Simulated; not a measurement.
# Co2B6V2, PBE: a self-consistent calculation at fixed positions

Program: an electronic-structure code (development build), plane waves with its own PAW datasets. The cell is strained, with displaced atoms. It was generated, and needn't be a real material.

## Input

Lengths are in Å, energies in eV and positions fractional. Keys for the starting density, mixing and convergence are left out.

```yaml
crystal:
  lattice:
    - [2.957285, -0.041878, 0.001728]
    - [1.599523, -9.364159, -0.098271]
    - [-0.001694, -0.033666, -2.926713]
  atoms:
    - { symbol: Co, position: [0.18765, 0.597907, 0.753091] }
    - { symbol: Co, position: [0.752575, 0.409676, 0.221882] }
    - { symbol: B, position: [0.602276, 0.693124, 0.739359] }
    - { symbol: B, position: [0.322872, 0.298336, 0.275579] }
    - { symbol: V, position: [0.927844, 0.138721, 0.722086] }
    - { symbol: V, position: [0.064544, 0.865378, 0.258392] }
    - { symbol: B, position: [0.351666, 0.346534, 0.775098] }
    - { symbol: B, position: [0.672362, 0.661789, 0.201054] }
    - { symbol: B, position: [0.539689, 0.948129, 0.756648] }
    - { symbol: B, position: [0.461492, 0.048652, 0.225183] }
kpoints:
  mp_grid: { grid: [6, 2, 6], shift: [0.0, 0.0, 0.5] }
magnetization:
  spin_polarized: false
scf:
  occupations: { method: fermi_dirac }
  lower_state_search: "off"
hamiltonian:
  pseudopotentials: { kind: paw }
  xc: pbe
basis:
  ecutwfc: 420
```

## Result

- Free energy: -17012.8104 eV per cell, -1701.2810 eV per atom (its zero depends on the PAW datasets)
- Energy extrapolated to zero smearing: -17012.7282 eV per cell
- Valence electrons: 78
- k-points at the start of the run: 36
- Spin: not polarised

Electrons near each atom are the smooth valence density's integral over a sphere (radii in Å: Co 1.39, B 1.15, V 1.40). The spheres may overlap, only waves up to 11 Å⁻¹ are summed, and the values aren't ionic charges.

| Atom | Electrons |
|---|---|
| Co 1 | 18.00 |
| Co 2 | 17.82 |
| B 3 | 4.54 |
| B 4 | 4.07 |
| V 5 | 12.67 |
| V 6 | 12.75 |
| B 7 | 3.74 |
| B 8 | 3.83 |
| B 9 | 3.41 |
| B 10 | 3.40 |

Long-wave Fourier components of the smooth valence density, as its integral over the cell times exp(-iG·r), in electrons:

| h k l | d, Å | Re | Im |
|---|---|---|---|
| 0 1 0 | 9.339 | -10.7 | 0.53 |
| 0 2 0 | 4.669 | 6.48 | -0.48 |
| 0 3 0 | 3.113 | -1.82 | 0.21 |
| 1 1 0 | 2.932 | 19.0 | 1.42 |
| 0 0 1 | 2.926 | 1.23 | 0.19 |
| 1 0 0 | 2.908 | 14.0 | 1.02 |
| 0 1 1 | 2.810 | -5.98 | -0.21 |
| 0 1 -1 | 2.775 | -0.38 | 0.22 |
| 1 2 0 | 2.699 | -12.8 | -2.46 |
| 1 -1 0 | 2.643 | -9.61 | -3.00 |
| 0 2 1 | 2.505 | 34.6 | 1.02 |
| 0 2 -1 | 2.455 | -31.5 | 3.31 |
| 1 3 0 | 2.349 | 11.4 | 2.78 |
| 0 4 0 | 2.335 | -28.8 | 2.38 |

This state isn't known to be the ground state.
